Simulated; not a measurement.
# Cs2Cl6Re, PBE: a self-consistent calculation at fixed positions

Program: an electronic-structure code (development build), plane waves with its own PAW datasets. The cell is strained, with displaced atoms. It was generated, and needn't be a real material.

## Input

Lengths are in Å, energies in eV and positions fractional. Keys for the starting density, mixing and convergence are left out.

```yaml
crystal:
  lattice:
    - [-0.016315, 5.063683, 5.035157]
    - [5.012332, 0.028536, 4.990305]
    - [5.082927, 5.089426, -0.042059]
  atoms:
    - { symbol: Cs, position: [0.258419, 0.235224, 0.222991] }
    - { symbol: Cs, position: [0.705272, 0.774756, 0.75226] }
    - { symbol: Cl, position: [0.779645, 0.203591, 0.235884] }
    - { symbol: Cl, position: [0.216196, 0.778864, 0.220435] }
    - { symbol: Cl, position: [0.217899, 0.770779, 0.724944] }
    - { symbol: Cl, position: [0.813868, 0.232693, 0.748218] }
    - { symbol: Cl, position: [0.210641, 0.242272, 0.805774] }
    - { symbol: Cl, position: [0.766205, 0.74417, 0.287282] }
    - { symbol: Re, position: [0.990998, 0.995422, 0.982332] }
kpoints:
  mp_grid: { grid: [3, 3, 3], shift: [0.0, 0.5, 0.0] }
magnetization:
  spin_polarized: false
scf:
  occupations: { method: fermi_dirac, width: 0.0141 }
  lower_state_search: "off"
hamiltonian:
  pseudopotentials: { kind: paw }
  xc: pbe
basis:
  ecutwfc: 420
```

## Result

- Free energy: -28696.4163 eV per cell, -3188.4907 eV per atom (its zero depends on the PAW datasets)
- Energy extrapolated to zero smearing: -28696.4102 eV per cell
- Valence electrons: 75
- k-points at the start of the run: 14
- Spin: not polarised

Electrons near each atom are the smooth valence density's integral over a sphere (radii in Å: Cs 1.40, Cl 1.28, Re 1.40). The spheres may overlap, only waves up to 11 Å⁻¹ are summed, and the values aren't ionic charges.

| Atom | Electrons |
|---|---|
| Cs 1 | 6.70 |
| Cs 2 | 6.70 |
| Cl 3 | 6.28 |
| Cl 4 | 6.29 |
| Cl 5 | 6.22 |
| Cl 6 | 6.44 |
| Cl 7 | 6.27 |
| Cl 8 | 6.22 |
| Re 9 | 13.83 |

Long-wave Fourier components of the smooth valence density, as the integral over the cell of the density times exp(-iG·r), in electrons:

| h k l | d, Å | Re | Im |
|---|---|---|---|
| 0 0 1 | 5.885 | 14.8 | 1.21 |
| 1 0 0 | 5.846 | 18.1 | 0.20 |
| 1 1 1 | 5.820 | 15.6 | 1.82 |
| 0 1 0 | 5.776 | 18.1 | 0.53 |
| 1 0 1 | 5.062 | 11.4 | -1.29 |
| 0 1 1 | 5.055 | 11.1 | -3.14 |
| 1 1 0 | 5.033 | 11.0 | -1.66 |
| 1 0 -1 | 3.598 | 9.22 | -3.91 |
| 1 1 2 | 3.596 | 8.31 | -2.51 |
| 2 1 1 | 3.570 | 9.63 | 8.17 |
| 0 1 -1 | 3.568 | 9.38 | -3.77 |
| 1 -1 0 | 3.558 | 9.89 | 2.66 |
| 1 2 1 | 3.536 | 8.93 | 1.25 |
| 0 1 2 | 3.071 | 6.10 | 1.08 |

This state isn't known to be the ground state.
